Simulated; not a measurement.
# Y2Sb2Ag2, r2SCAN: a self-consistent calculation at fixed positions

Program: an electronic-structure code (development build), plane waves with its own PAW datasets. The cell is a known structure type with other elements put in, then strained and with its atoms displaced. It was generated, and needn't be a real material.

## Input

Lengths are in Å, energies in eV and positions fractional. Keys for the starting density, mixing and convergence are left out.

```yaml
crystal:
  lattice:
    - [2.337028, 3.872305, -0.021931]
    - [-2.275726, 3.836912, -0.149327]
    - [0.228697, -0.177499, 8.00439]
  atoms:
    - { symbol: "Y", position: [0.979974, 0.00873, 0.010429] }
    - { symbol: "Y", position: [0.005963, 0.003638, 0.50529] }
    - { symbol: Sb, position: [0.368118, 0.331927, 0.244563] }
    - { symbol: Sb, position: [0.664911, 0.676004, 0.755223] }
    - { symbol: Ag, position: [0.334953, 0.335465, 0.75233] }
    - { symbol: Ag, position: [0.664514, 0.669734, 0.24014] }
kpoints:
  mp_grid: { grid: [5, 5, 3], shift: [0.0, 0.0, 0.0] }
magnetization:
  spin_polarized: false
scf:
  occupations: { method: fermi_dirac }
  lower_state_search: "off"
hamiltonian:
  pseudopotentials: { kind: paw }
  xc: r2scan
basis:
  ecutwfc: 500
```

## Result

- Free energy: -35929.1812 eV per cell, -5988.1969 eV per atom (its zero depends on the PAW datasets)
- Energy extrapolated to zero smearing: -35929.1258 eV per cell
- Valence electrons: 90
- k-points at the start of the run: 38
- Spin: not polarised

Electrons near each atom are the smooth valence density's integral over a sphere (radii in Å: Y 1.40, Sb 1.40, Ag 1.40). The spheres may overlap, only waves up to 11 Å⁻¹ are summed, and the values aren't ionic charges.

| Atom | Electrons |
|---|---|
| Y 1 | 8.82 |
| Y 2 | 8.77 |
| Sb 3 | 13.39 |
| Sb 4 | 13.35 |
| Ag 5 | 18.33 |
| Ag 6 | 18.37 |

Long-wave Fourier components of the smooth valence density, as its integral over the cell times exp(-iG·r), in electrons:

| h k l | d, Å | Re | Im |
|---|---|---|---|
| 0 0 1 | 7.989 | 2.28 | -0.28 |
| 0 0 2 | 3.994 | -37.7 | -2.82 |
| 1 0 0 | 3.985 | -14.5 | 1.94 |
| 0 1 0 | 3.923 | -11.4 | -0.05 |
| 1 1 0 | 3.851 | -10.3 | 1.48 |
| 0 1 -1 | 3.625 | -7.38 | 0.56 |
| 1 0 1 | 3.603 | 7.11 | 3.18 |
| 1 1 -1 | 3.532 | 5.46 | 2.51 |
| 1 0 -1 | 3.530 | -9.05 | 0.12 |
| 0 1 1 | 3.426 | 5.64 | 0.22 |
| 1 1 1 | 3.410 | -7.04 | -1.88 |
| 0 1 -2 | 2.904 | 29.7 | -0.30 |
| 1 0 2 | 2.858 | 32.9 | -0.78 |
| 1 1 -2 | 2.837 | 29.2 | -0.62 |

This state isn't known to be the ground state.
